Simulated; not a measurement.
# GdClH, r2SCAN: a self-consistent calculation at fixed positions

Program: an electronic-structure code (development build), plane waves with its own PAW datasets. The system is an isolated atom, molecule or cluster in a periodic box.

## Input

Lengths are in Å, energies in eV and positions fractional. Keys for the starting density, mixing and convergence are left out.

```yaml
crystal:
  lattice:
    - [13.932751, 0.0, 0.0]
    - [0.0, 11.323883, 0.0]
    - [0.0, 0.0, 11.293165]
  atoms:
    - { symbol: Gd, position: [0.444674524, 0.559358278, 0.547701724], spin: 7 }
    - { symbol: Cl, position: [0.641867185, 0.474280323, 0.558159715] }
    - { symbol: H, position: [0.358132815, 0.440641722, 0.441840285] }
kpoints:
  mp_grid: { grid: [1, 1, 1], shift: [0.0, 0.0, 0.0] }
magnetization:
  spin_polarized: true
scf:
  occupations: { method: gaussian, width: 0.0514 }
hamiltonian:
  pseudopotentials: { kind: paw }
  xc: r2scan
basis:
  ecutwfc: 500
```

## Result

- Free energy: -10445.3437 eV per cell, -3481.7812 eV per atom (its zero depends on the PAW datasets)
- Energy extrapolated to zero smearing: -10445.3437 eV per cell
- Valence electrons: 26
- k-points at the start of the run: 1
- Spin: collinear
- Total spin moment of the cell: about 8.0 μB

Electrons near each atom are the smooth valence density's integral over a sphere (radii in Å: Gd 1.40, Cl 1.28, H 0.66). The spheres may overlap, only waves up to 11 Å⁻¹ are summed, and the values aren't ionic charges. The spin moments are the program's own, from other spheres that don't overlap.

| Atom | Electrons | Spin moment, μB |
|---|---|---|
| Gd 1 | 15.50 | 6.99 |
| Cl 2 | 6.14 | -0.04 |
| H 3 | 0.61 | -0.03 |

Long-wave Fourier components of the smooth valence density, as its integral over the cell times exp(-iG·r), in electrons:

| h k l | d, Å | Re | Im |
|---|---|---|---|
| 1 0 0 | 13.933 | -21.1 | -1.06 |
| 0 1 0 | 11.324 | -23.5 | 4.34 |
| 0 0 1 | 11.293 | -23.5 | 6.88 |
| 1 1 0 | 8.787 | 21.4 | -3.72 |
| 1 -1 0 | 8.787 | 16.6 | 5.20 |
| 1 0 1 | 8.773 | 18.4 | -4.54 |
| 1 0 -1 | 8.773 | 19.7 | 6.78 |
| 0 1 1 | 7.996 | 19.9 | -10.3 |
| 0 1 -1 | 7.996 | 22.6 | 2.26 |
| 2 0 0 | 6.966 | 10.2 | 4.63 |
| 1 1 1 | 6.935 | -17.5 | 9.41 |
| 1 1 -1 | 6.935 | -21.4 | -2.78 |
| 1 -1 1 | 6.935 | -15.7 | -0.72 |
| 1 -1 -1 | 6.935 | -14.4 | -9.20 |

This state isn't known to be the ground state.
